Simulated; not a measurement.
# LiNO2, PBE0: a self-consistent calculation at fixed positions

Program: an electronic-structure code (development build), plane waves with its own PAW datasets. The cell is a known structure type with other elements put in, then strained and with its atoms displaced. It was generated, and needn't be a real material.

## Input

Lengths are in Å, energies in eV and positions fractional. Keys for the starting density, mixing and convergence are left out.

```yaml
crystal:
  lattice:
    - [3.456966, -0.000286, 0.028981]
    - [-0.000286, 3.36163, -0.03279]
    - [0.024985, -0.028269, 2.831851]
  atoms:
    - { symbol: Li, position: [0.488147, 0.511098, 0.504978] }
    - { symbol: "N", position: [0.023857, 0.984512, 0.980321] }
    - { symbol: O, position: [0.505708, 0.004224, 0.000538] }
    - { symbol: O, position: [0.014702, 0.497531, 0.023172] }
kpoints:
  mp_grid: { grid: [3, 3, 4], shift: [0, 0, 0] }
magnetization:
  spin_polarized: false
scf:
  occupations: { method: fermi_dirac, width: 0.0169 }
hamiltonian:
  pseudopotentials: { kind: paw }
  xc: pbe0
basis:
  ecutwfc: 420
```

## Result

The hybrid ran on the mesh above. Its free energy and density were then corrected to a 5×5×6 mesh, by adding the change that a PBE run showed between the two meshes.

- Free energy: -1714.5151 eV per cell, -428.6288 eV per atom (its zero depends on the PAW datasets)
- Valence electrons: 20
- k-points at the start of the run: 19
- Spin: not polarised

Electrons near each atom are the smooth valence density's integral over a sphere (radii in Å: Li 1.40, N 1.02, O 0.95). The spheres may overlap, only waves up to 11 Å⁻¹ are summed, and the values aren't ionic charges.

| Atom | Electrons |
|---|---|
| Li 1 | 3.14 |
| N 2 | 4.48 |
| O 3 | 5.56 |
| O 4 | 5.58 |

Long-wave Fourier components of the smooth valence density, as the integral over the cell of the density times exp(-iG·r), in electrons:

| h k l | d, Å | Re | Im |
|---|---|---|---|
| 1 0 0 | 3.457 | 1.21 | -0.90 |
| 0 1 0 | 3.361 | 1.23 | 0.25 |
| 0 0 1 | 2.831 | 9.43 | -0.20 |
| 1 1 0 | 2.410 | -3.27 | 0.41 |
| 1 -1 0 | 2.410 | -3.35 | 0.10 |
| 1 0 1 | 2.209 | 3.50 | -0.58 |
| 0 1 -1 | 2.187 | 3.58 | -0.77 |
| 1 0 -1 | 2.172 | 3.46 | -0.13 |
| 0 1 1 | 2.145 | 3.48 | 0.65 |
| 1 -1 1 | 1.859 | -5.00 | 0.37 |
| 1 1 -1 | 1.837 | -5.03 | -0.37 |
| 1 1 1 | 1.833 | -4.95 | 0.92 |
| 1 -1 -1 | 1.812 | -5.01 | -0.89 |
| 2 0 0 | 1.728 | 7.39 | -0.79 |

This state isn't known to be the ground state.
